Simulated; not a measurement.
# Si6RhCe2, r2SCAN: a self-consistent calculation at fixed positions

Program: an electronic-structure code (development build), plane waves with its own PAW datasets. The cell is a known structure type with other elements put in, at an estimated volume. It was generated, and needn't be a real material.

## Input

Lengths are in Å, energies in eV and positions fractional. Keys for the starting density, mixing and convergence are left out.

```yaml
crystal:
  lattice:
    - [-4.005167, 0.0, 0.0]
    - [0.0, -4.142355, 0.0]
    - [0.0, 2.071177, 10.584271]
  atoms:
    - { symbol: Si, position: [0.5, 0.126, 0.252] }
    - { symbol: Si, position: [0.5, 0.554, 0.108] }
    - { symbol: Rh, position: [0.5, 0.233, 0.466] }
    - { symbol: Si, position: [0.0, 0.28, 0.56] }
    - { symbol: Si, position: [0.5, 0.897, 0.794] }
    - { symbol: Ce, position: [0.0, 0.0, 0.0] }
    - { symbol: Si, position: [0.0, 0.392, 0.784] }
    - { symbol: Ce, position: [0.0, 0.667, 0.334] }
    - { symbol: Si, position: [0.5, 0.782, 0.564] }
kpoints:
  mp_grid: { grid: [5, 5, 2], shift: [0.5, 0.5, 0.0] }
magnetization:
  spin_polarized: false
scf:
  occupations: { method: cold, width: 0.1123 }
  lower_state_search: standard
hamiltonian:
  pseudopotentials: { kind: paw }
  xc: r2scan
basis:
  ecutwfc: 500
```

## Result

- Free energy: -23432.9735 eV per cell, -2603.6637 eV per atom (its zero depends on the PAW datasets)
- Energy extrapolated to zero smearing: -23432.9718 eV per cell
- Valence electrons: 65
- k-points at the start of the run: 18
- Spin: not polarised

Electrons near each atom are the smooth valence density's integral over a sphere (radii in Å: Si 1.40, Rh 1.40, Ce 1.40). The spheres may overlap, only waves up to 11 Å⁻¹ are summed, and the values aren't ionic charges.

| Atom | Electrons |
|---|---|
| Si 1 | 3.60 |
| Si 2 | 3.31 |
| Rh 3 | 17.07 |
| Si 4 | 3.84 |
| Si 5 | 3.18 |
| Ce 6 | 9.31 |
| Si 7 | 3.14 |
| Ce 8 | 9.37 |
| Si 9 | 3.62 |

Long-wave Fourier components of the smooth valence density, as its integral over the cell times exp(-iG·r), in electrons:

| h k l | d, Å | Re | Im |
|---|---|---|---|
| 0 0 1 | 10.584 | -12.7 | -9.08 |
| 0 0 2 | 5.292 | 14.5 | 9.72 |
| 0 1 0 | 4.065 | 4.38 | -7.94 |
| 0 1 -1 | 4.065 | 4.38 | 7.94 |
| 1 0 0 | 4.005 | -3.51 | 0.00 |
| 1 0 1 | 3.746 | 13.9 | 0.13 |
| 1 0 -1 | 3.746 | 13.9 | -0.13 |
| 0 1 1 | 3.572 | 5.86 | 12.0 |
| 0 1 -2 | 3.572 | 5.86 | -12.0 |
| 0 0 3 | 3.528 | -2.15 | -6.48 |
| 1 0 2 | 3.194 | -6.87 | 0.75 |
| 1 0 -2 | 3.194 | -6.87 | -0.75 |
| 0 1 2 | 2.961 | 6.87 | -11.0 |
| 0 1 -3 | 2.961 | 6.87 | 11.0 |

This state isn't known to be the ground state.
